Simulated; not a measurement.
# Fe2K2S4, r2SCAN: a self-consistent calculation at fixed positions

Program: an electronic-structure code (development build), plane waves with its own PAW datasets. The cell matches entry 1008340 of the Crystallography Open Database, at 1.015 times its volume per atom.

## Input

Lengths are in Å, energies in eV and positions fractional. Keys for the starting density, mixing and convergence are left out.

```yaml
crystal:
  lattice:
    - [3.53199697, 5.62918299, 0.0]
    - [3.53199697, -5.62918299, 0.0]
    - [2.14211495, 0.0, -4.97393423]
  atoms:
    - { symbol: Fe, position: [0.999, 0.001, 0.75], spin: -2.0 }
    - { symbol: Fe, position: [0.001, 0.999, 0.25], spin: 0.59 }
    - { symbol: K, position: [0.35, 0.65, 0.75] }
    - { symbol: K, position: [0.65, 0.35, 0.25] }
    - { symbol: S, position: [0.313, 0.083, 0.878] }
    - { symbol: S, position: [0.917, 0.687, 0.622] }
    - { symbol: S, position: [0.687, 0.917, 0.122] }
    - { symbol: S, position: [0.083, 0.313, 0.378] }
kpoints:
  mp_grid: { grid: [3, 3, 4], shift: [0.0, 0.0, 0.5] }
magnetization:
  spin_polarized: true
scf:
  occupations: { method: fermi_dirac, width: 0.0168 }
  lower_state_search: "off"
hamiltonian:
  pseudopotentials: { kind: paw }
  xc: r2scan
basis:
  ecutwfc: 500
```

## Result

- Free energy: -15688.1181 eV per cell, -1961.0148 eV per atom (its zero depends on the PAW datasets)
- Valence electrons: 74
- Spin: collinear
- Total spin moment of the cell: about 0.0 μB

Electrons near each atom are the smooth valence density's integral over a sphere (radii in Å: Fe 1.40, K 1.40, S 1.32). The spheres may overlap, only waves up to 11 Å⁻¹ are summed, and the values aren't ionic charges. The spin moments are the program's own, from other spheres that don't overlap.

| Atom | Electrons | Spin moment, μB |
|---|---|---|
| Fe 1 | 15.71 | -3.30 |
| Fe 2 | 15.71 | 3.30 |
| K 3 | 7.82 | 0.00 |
| K 4 | 7.82 | 0.00 |
| S 5 | 5.38 | -0.03 |
| S 6 | 5.38 | -0.03 |
| S 7 | 5.38 | 0.03 |
| S 8 | 5.38 | 0.03 |

Long-wave Fourier components of the smooth valence density, as its integral over the cell times exp(-iG·r), in electrons:

| h k l | d, Å | Re | Im |
|---|---|---|---|
| 1 -1 0 | 5.629 | 26.3 | 0.00 |
| 0 1 0 | 5.621 | 24.5 | 0.00 |
| 1 0 0 | 5.621 | 24.5 | 0.00 |
| 0 1 1 | 4.586 | -5.37 | 0.00 |
| 1 0 1 | 4.586 | 5.37 | 0.00 |
| 1 -1 1 | 3.727 | -1.69 | 0.00 |
| 1 -1 -1 | 3.727 | 1.69 | 0.00 |
| 1 -2 0 | 3.248 | 31.5 | 0.00 |
| 2 -1 0 | 3.248 | 31.5 | 0.00 |
| 1 1 0 | 3.244 | 24.9 | 0.00 |
| 0 1 -1 | 3.218 | 15.7 | 0.00 |
| 1 0 -1 | 3.218 | -15.7 | 0.00 |
| 1 -2 -1 | 3.006 | 1.29 | 0.00 |
| 2 -1 1 | 3.006 | -1.29 | 0.00 |

This state isn't known to be the ground state.
